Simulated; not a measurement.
# Ge8Y4Li4, r2SCAN: a self-consistent calculation at fixed positions

Program: an electronic-structure code (development build), plane waves with its own PAW datasets. The cell is a known structure type with other elements put in, at an estimated volume. It was generated, and needn't be a real material.

## Input

Lengths are in Å, energies in eV and positions fractional. Keys for the starting density, mixing and convergence are left out.

```yaml
crystal:
  lattice:
    - [7.911435, 0.0, 0.0]
    - [0.0, 3.893247, 0.0]
    - [0.0, 0.0, 10.788891]
  atoms:
    - { symbol: Ge, position: [0.22444, 0.25, 0.06658] }
    - { symbol: Ge, position: [0.27556, 0.75, 0.56658] }
    - { symbol: Ge, position: [0.72444, 0.25, 0.43342] }
    - { symbol: Ge, position: [0.77556, 0.75, 0.93342] }
    - { symbol: Ge, position: [0.16592, 0.25, 0.67761] }
    - { symbol: Ge, position: [0.33408, 0.75, 0.17761] }
    - { symbol: Ge, position: [0.66592, 0.25, 0.82239] }
    - { symbol: Ge, position: [0.83408, 0.75, 0.32239] }
    - { symbol: "Y", position: [0.13576, 0.25, 0.36577] }
    - { symbol: "Y", position: [0.36424, 0.75, 0.86577] }
    - { symbol: "Y", position: [0.63576, 0.25, 0.13423] }
    - { symbol: "Y", position: [0.86424, 0.75, 0.63423] }
    - { symbol: Li, position: [0.4973, 0.25, 0.613] }
    - { symbol: Li, position: [0.0027, 0.75, 0.113] }
    - { symbol: Li, position: [0.9973, 0.25, 0.887] }
    - { symbol: Li, position: [0.5027, 0.75, 0.387] }
kpoints:
  mp_grid: { grid: [3, 5, 2], shift: [0.0, 0.5, 0.0] }
magnetization:
  spin_polarized: false
scf:
  occupations: { method: fermi_dirac }
  lower_state_search: "off"
hamiltonian:
  pseudopotentials: { kind: paw }
  xc: r2scan
basis:
  ecutwfc: 500
```

## Result

- Free energy: -50693.4527 eV per cell, -3168.3408 eV per atom (its zero depends on the PAW datasets)
- Energy extrapolated to zero smearing: -50693.3751 eV per cell
- Valence electrons: 168
- k-points at the start of the run: 12
- Spin: not polarised

Electrons near each atom are the smooth valence density's integral over a sphere (radii in Å: Ge 1.40, Y 1.40, Li 1.40). The spheres may overlap, only waves up to 11 Å⁻¹ are summed, and the values aren't ionic charges.

| Atom | Electrons |
|---|---|
| Ge 1 | 13.12 |
| Ge 2 | 13.12 |
| Ge 3 | 13.12 |
| Ge 4 | 13.12 |
| Ge 5 | 13.12 |
| Ge 6 | 13.12 |
| Ge 7 | 13.12 |
| Ge 8 | 13.12 |
| Y 9 | 8.75 |
| Y 10 | 8.75 |
| Y 11 | 8.75 |
| Y 12 | 8.75 |
| Li 13 | 2.83 |
| Li 14 | 2.83 |
| Li 15 | 2.83 |
| Li 16 | 2.83 |

Long-wave Fourier components of the smooth valence density, as its integral over the cell times exp(-iG·r), in electrons:

| h k l | d, Å | Re | Im |
|---|---|---|---|
| 1 0 1 | 6.380 | -11.7 | 0.00 |
| 1 0 -1 | 6.380 | -11.7 | 0.00 |
| 0 0 2 | 5.394 | 0.35 | 0.00 |
| 1 0 2 | 4.457 | -43.6 | 0.00 |
| 1 0 -2 | 4.457 | 43.6 | 0.00 |
| 2 0 0 | 3.956 | -58.8 | 0.00 |
| 2 0 1 | 3.714 | 8.83 | 0.00 |
| 2 0 -1 | 3.714 | -8.83 | 0.00 |
| 0 1 1 | 3.662 | 8.08 | 0.00 |
| 0 1 -1 | 3.662 | -8.08 | 0.00 |
| 1 1 1 | 3.323 | -10.1 | 0.00 |
| 1 1 -1 | 3.323 | -10.1 | 0.00 |
| 1 -1 1 | 3.323 | 10.1 | 0.00 |
| 1 -1 -1 | 3.323 | 10.1 | 0.00 |

This state isn't known to be the ground state.
